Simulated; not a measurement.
# Sn2Ni2Co2, PBE: a self-consistent calculation at fixed positions

Program: an electronic-structure code (development build), plane waves with its own PAW datasets. The cell is strained, with displaced atoms. It was generated, and needn't be a real material.

## Input

Lengths are in Å, energies in eV and positions fractional. Keys for the starting density, mixing and convergence are left out.

```yaml
crystal:
  lattice:
    - [2.08668, 3.634203, -0.025936]
    - [-1.954931, 3.558137, 0.034868]
    - [-0.076861, 0.006519, 5.177254]
  atoms:
    - { symbol: Sn, position: [0.309297, 0.379118, 0.214767] }
    - { symbol: Sn, position: [0.669702, 0.621656, 0.702561] }
    - { symbol: Ni, position: [0.351432, 0.37423, 0.689754] }
    - { symbol: Ni, position: [0.693707, 0.741774, 0.280974] }
    - { symbol: Co, position: [0.099705, 0.934756, 0.987521] }
    - { symbol: Co, position: [0.987543, 0.050483, 0.495654] }
kpoints:
  mp_grid: { grid: [5, 5, 4], shift: [0.0, 0.5, 0.5] }
magnetization:
  spin_polarized: false
scf:
  occupations: { method: gaussian, width: 0.0789 }
  lower_state_search: "off"
hamiltonian:
  pseudopotentials: { kind: paw }
  xc: pbe
basis:
  ecutwfc: 420
```

## Result

- Free energy: -33976.2706 eV per cell, -5662.7118 eV per atom (its zero depends on the PAW datasets)
- Energy extrapolated to zero smearing: -33976.2627 eV per cell
- Valence electrons: 98
- k-points at the start of the run: 50
- Spin: not polarised

Electrons near each atom are the smooth valence density's integral over a sphere (radii in Å: Sn 1.40, Ni 1.38, Co 1.39). The spheres may overlap, only waves up to 11 Å⁻¹ are summed, and the values aren't ionic charges.

| Atom | Electrons |
|---|---|
| Sn 1 | 12.95 |
| Sn 2 | 13.19 |
| Ni 3 | 18.52 |
| Ni 4 | 18.48 |
| Co 5 | 17.03 |
| Co 6 | 17.17 |

Long-wave Fourier components of the smooth valence density, as its integral over the cell times exp(-iG·r), in electrons:

| h k l | d, Å | Re | Im |
|---|---|---|---|
| 0 0 1 | 5.176 | -10.0 | -0.30 |
| 1 1 0 | 3.594 | 5.04 | 2.20 |
| 1 0 0 | 3.578 | 2.97 | -5.53 |
| 0 1 0 | 3.466 | 1.03 | 5.43 |
| 1 0 -1 | 2.978 | -7.15 | -7.27 |
| 1 1 1 | 2.957 | 0.31 | 12.3 |
| 1 1 -1 | 2.948 | 6.01 | -11.7 |
| 0 1 1 | 2.917 | 14.6 | -0.42 |
| 1 0 1 | 2.909 | 11.2 | -13.7 |
| 0 1 -1 | 2.844 | -7.39 | 14.3 |
| 0 0 2 | 2.588 | -10.1 | -8.52 |
| 1 0 -2 | 2.122 | 39.0 | -14.7 |
| 1 1 2 | 2.103 | 41.6 | -7.56 |
| 0 1 2 | 2.101 | 22.1 | 7.71 |

This state isn't known to be the ground state.
